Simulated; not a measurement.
# Pd2Ga4Zr2, PBE: a self-consistent calculation at fixed positions

Program: an electronic-structure code (development build), plane waves with its own PAW datasets. The cell is a known structure type with other elements put in, then strained and with its atoms displaced. It was generated, and needn't be a real material.

## Input

Lengths are in Å, energies in eV and positions fractional. Keys for the starting density, mixing and convergence are left out.

```yaml
crystal:
  lattice:
    - [4.037796, 0.045176, -0.070241]
    - [1.967129, -5.059267, -0.012316]
    - [0.106055, 0.030046, -6.366011]
  atoms:
    - { symbol: Pd, position: [0.81661, 0.391223, 0.747933] }
    - { symbol: Pd, position: [0.197607, 0.584664, 0.241785] }
    - { symbol: Ga, position: [0.375857, 0.252616, 0.931771] }
    - { symbol: Ga, position: [0.621475, 0.728498, 0.441524] }
    - { symbol: Ga, position: [0.641241, 0.747145, 0.0637] }
    - { symbol: Ga, position: [0.385201, 0.261029, 0.567171] }
    - { symbol: Zr, position: [0.084658, 0.829546, 0.756666] }
    - { symbol: Zr, position: [0.93142, 0.161947, 0.243896] }
kpoints:
  mp_grid: { grid: [5, 4, 3], shift: [0.0, 0.0, 0.0] }
magnetization:
  spin_polarized: false
scf:
  occupations: { method: fermi_dirac }
  lower_state_search: "off"
hamiltonian:
  pseudopotentials: { kind: paw }
  xc: pbe
basis:
  ecutwfc: 420
```

## Result

- Free energy: -37449.6738 eV per cell, -4681.2092 eV per atom (its zero depends on the PAW datasets)
- Energy extrapolated to zero smearing: -37449.6053 eV per cell
- Valence electrons: 112
- k-points at the start of the run: 31
- Spin: not polarised

Electrons near each atom are the smooth valence density's integral over a sphere (radii in Å: Pd 1.40, Ga 1.40, Zr 1.40). The spheres may overlap, only waves up to 11 Å⁻¹ are summed, and the values aren't ionic charges.

| Atom | Electrons |
|---|---|
| Pd 1 | 17.73 |
| Pd 2 | 17.69 |
| Ga 3 | 12.52 |
| Ga 4 | 12.37 |
| Ga 5 | 12.44 |
| Ga 6 | 12.47 |
| Zr 7 | 10.00 |
| Zr 8 | 9.97 |

Long-wave Fourier components of the smooth valence density, as its integral over the cell times exp(-iG·r), in electrons:

| h k l | d, Å | Re | Im |
|---|---|---|---|
| 0 0 1 | 6.363 | 1.26 | 0.93 |
| 0 1 0 | 5.081 | -18.6 | -1.73 |
| 0 1 -1 | 3.987 | -17.3 | -0.57 |
| 0 1 1 | 3.954 | 20.2 | 1.53 |
| 1 0 0 | 3.778 | -5.57 | -0.07 |
| 1 1 0 | 3.724 | -8.17 | 0.54 |
| 1 0 1 | 3.300 | -4.74 | -0.68 |
| 1 1 1 | 3.254 | 4.49 | 2.34 |
| 1 0 -1 | 3.200 | 8.33 | -0.29 |
| 0 0 2 | 3.182 | -10.9 | -1.89 |
| 1 1 -1 | 3.175 | -7.73 | 1.00 |
| 0 1 -2 | 2.707 | 10.6 | 1.37 |
| 0 1 2 | 2.686 | 11.0 | 3.02 |
| 1 -1 0 | 2.622 | 8.62 | 0.66 |

This state isn't known to be the ground state.
